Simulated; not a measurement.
# V6Ni2, PBE: a self-consistent calculation at fixed positions

Program: an electronic-structure code (development build), plane waves with its own PAW datasets. The cell is a known structure type with other elements put in, at an estimated volume. It was generated, and needn't be a real material.

## Input

Lengths are in Å, energies in eV and positions fractional. Keys for the starting density, mixing and convergence are left out.

```yaml
crystal:
  lattice:
    - [2.869252, 0.0, 0.0]
    - [1.434626, -4.531354, 0.0]
    - [0.0, 0.0, -7.612806]
  atoms:
    - { symbol: V, position: [0.0778, 0.8444, 0.75] }
    - { symbol: V, position: [0.9222, 0.1556, 0.25] }
    - { symbol: V, position: [0.3678, 0.2644, 0.9467] }
    - { symbol: V, position: [0.6322, 0.7356, 0.4467] }
    - { symbol: V, position: [0.6322, 0.7356, 0.0533] }
    - { symbol: V, position: [0.3678, 0.2644, 0.5533] }
    - { symbol: Ni, position: [0.778, 0.444, 0.75] }
    - { symbol: Ni, position: [0.222, 0.556, 0.25] }
kpoints:
  mp_grid: { grid: [7, 4, 3], shift: [0.0, 0.0, 0.5] }
magnetization:
  spin_polarized: false
scf:
  occupations: { method: fermi_dirac }
  lower_state_search: "off"
hamiltonian:
  pseudopotentials: { kind: paw }
  xc: pbe
basis:
  ecutwfc: 420
```

## Result

- Free energy: -29152.2992 eV per cell, -3644.0374 eV per atom (its zero depends on the PAW datasets)
- Energy extrapolated to zero smearing: -29152.1389 eV per cell
- Valence electrons: 114
- k-points at the start of the run: 30
- Spin: not polarised

Electrons near each atom are the smooth valence density's integral over a sphere (radii in Å: V 1.40, Ni 1.38). The spheres may overlap, only waves up to 11 Å⁻¹ are summed, and the values aren't ionic charges.

| Atom | Electrons |
|---|---|
| V 1 | 12.45 |
| V 2 | 12.45 |
| V 3 | 12.66 |
| V 4 | 12.66 |
| V 5 | 12.66 |
| V 6 | 12.66 |
| Ni 7 | 18.69 |
| Ni 8 | 18.69 |

Long-wave Fourier components of the smooth valence density, as the integral over the cell of the density times exp(-iG·r), in electrons:

| h k l | d, Å | Re | Im |
|---|---|---|---|
| 0 1 0 | 4.531 | -21.6 | 0.00 |
| 0 1 1 | 3.894 | 6.95 | 0.00 |
| 0 1 -1 | 3.894 | -6.95 | 0.00 |
| 0 0 2 | 3.806 | -18.9 | 0.00 |
| 0 1 2 | 2.915 | 13.7 | 0.00 |
| 0 1 -2 | 2.915 | 13.7 | 0.00 |
| 1 0 0 | 2.735 | -2.77 | 0.00 |
| 1 1 0 | 2.735 | -2.77 | 0.00 |
| 1 0 1 | 2.574 | -10.6 | 0.00 |
| 1 0 -1 | 2.574 | 10.6 | 0.00 |
| 1 1 1 | 2.574 | 10.6 | 0.00 |
| 1 1 -1 | 2.574 | -10.6 | 0.00 |
| 0 2 0 | 2.266 | -12.9 | 0.00 |
| 1 0 2 | 2.221 | -28.6 | 0.00 |

This state isn't known to be the ground state. Spin polarisation was switched off, and a magnetic state may lie much lower.
